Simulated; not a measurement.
# Ca2K2C2O6, r2SCAN: a self-consistent calculation at fixed positions

Program: an electronic-structure code (development build), plane waves with its own PAW datasets. The cell is a known structure type with other elements put in, at an estimated volume. It was generated, and needn't be a real material.

## Input

Lengths are in Å, energies in eV and positions fractional. Keys for the starting density, mixing and convergence are left out.

```yaml
crystal:
  lattice:
    - [5.31805, 0.0, 0.0]
    - [-2.659025, 4.605568, 0.0]
    - [0.0, 0.0, 12.862354]
  atoms:
    - { symbol: Ca, position: [0.3333, 0.6667, 0.305] }
    - { symbol: Ca, position: [0.6666, 0.3333, 0.805] }
    - { symbol: K, position: [0.3333, 0.6667, 0.0] }
    - { symbol: K, position: [0.6666, 0.3333, 0.5] }
    - { symbol: C, position: [0.0, 0.0, 0.422] }
    - { symbol: C, position: [0.0, 0.0, 0.922] }
    - { symbol: O, position: [0.137, 0.863, 0.425] }
    - { symbol: O, position: [0.274, 0.137, 0.925] }
    - { symbol: O, position: [0.137, 0.274, 0.425] }
    - { symbol: O, position: [0.863, 0.137, 0.925] }
    - { symbol: O, position: [0.726, 0.863, 0.425] }
    - { symbol: O, position: [0.863, 0.726, 0.925] }
kpoints:
  mp_grid: { grid: [4, 4, 2], shift: [0.0, 0.0, 0.5] }
magnetization:
  spin_polarized: false
scf:
  occupations: { method: gaussian, width: 0.0406 }
  lower_state_search: "off"
hamiltonian:
  pseudopotentials: { kind: paw }
  xc: r2scan
basis:
  ecutwfc: 500
```

## Result

- Free energy: -10648.5468 eV per cell, -887.3789 eV per atom (its zero depends on the PAW datasets)
- Energy extrapolated to zero smearing: -10648.5429 eV per cell
- Valence electrons: 82
- k-points at the start of the run: 10
- Spin: not polarised

Electrons near each atom are the smooth valence density's integral over a sphere (radii in Å: Ca 1.40, K 1.40, C 1.06, O 0.95). The spheres may overlap, only waves up to 11 Å⁻¹ are summed, and the values aren't ionic charges.

| Atom | Electrons |
|---|---|
| Ca 1 | 8.31 |
| Ca 2 | 8.31 |
| K 3 | 7.84 |
| K 4 | 7.84 |
| C 5 | 6.25 |
| C 6 | 6.25 |
| O 7 | 6.02 |
| O 8 | 6.02 |
| O 9 | 6.02 |
| O 10 | 6.02 |
| O 11 | 6.02 |
| O 12 | 6.02 |

Long-wave Fourier components of the smooth valence density, as its integral over the cell times exp(-iG·r), in electrons:

| h k l | d, Å | Re | Im |
|---|---|---|---|
| 0 0 2 | 6.431 | 26.7 | 44.1 |
| 0 1 0 | 4.606 | 4.17 | 0.00 |
| 1 0 0 | 4.606 | 4.17 | 0.00 |
| 1 -1 0 | 4.606 | 4.17 | 0.00 |
| 0 1 1 | 4.336 | 14.0 | 1.99 |
| 0 1 -1 | 4.336 | -14.0 | 1.99 |
| 1 0 1 | 4.336 | -14.0 | -1.99 |
| 1 0 -1 | 4.336 | 14.0 | -1.99 |
| 1 -1 1 | 4.336 | 14.0 | 1.99 |
| 1 -1 -1 | 4.336 | -14.0 | 1.99 |
| 0 1 2 | 3.744 | 8.48 | 9.32 |
| 0 1 -2 | 3.744 | 8.48 | -9.32 |
| 1 0 2 | 3.744 | 8.48 | 9.32 |
| 1 0 -2 | 3.744 | 8.48 | -9.32 |

This state isn't known to be the ground state.
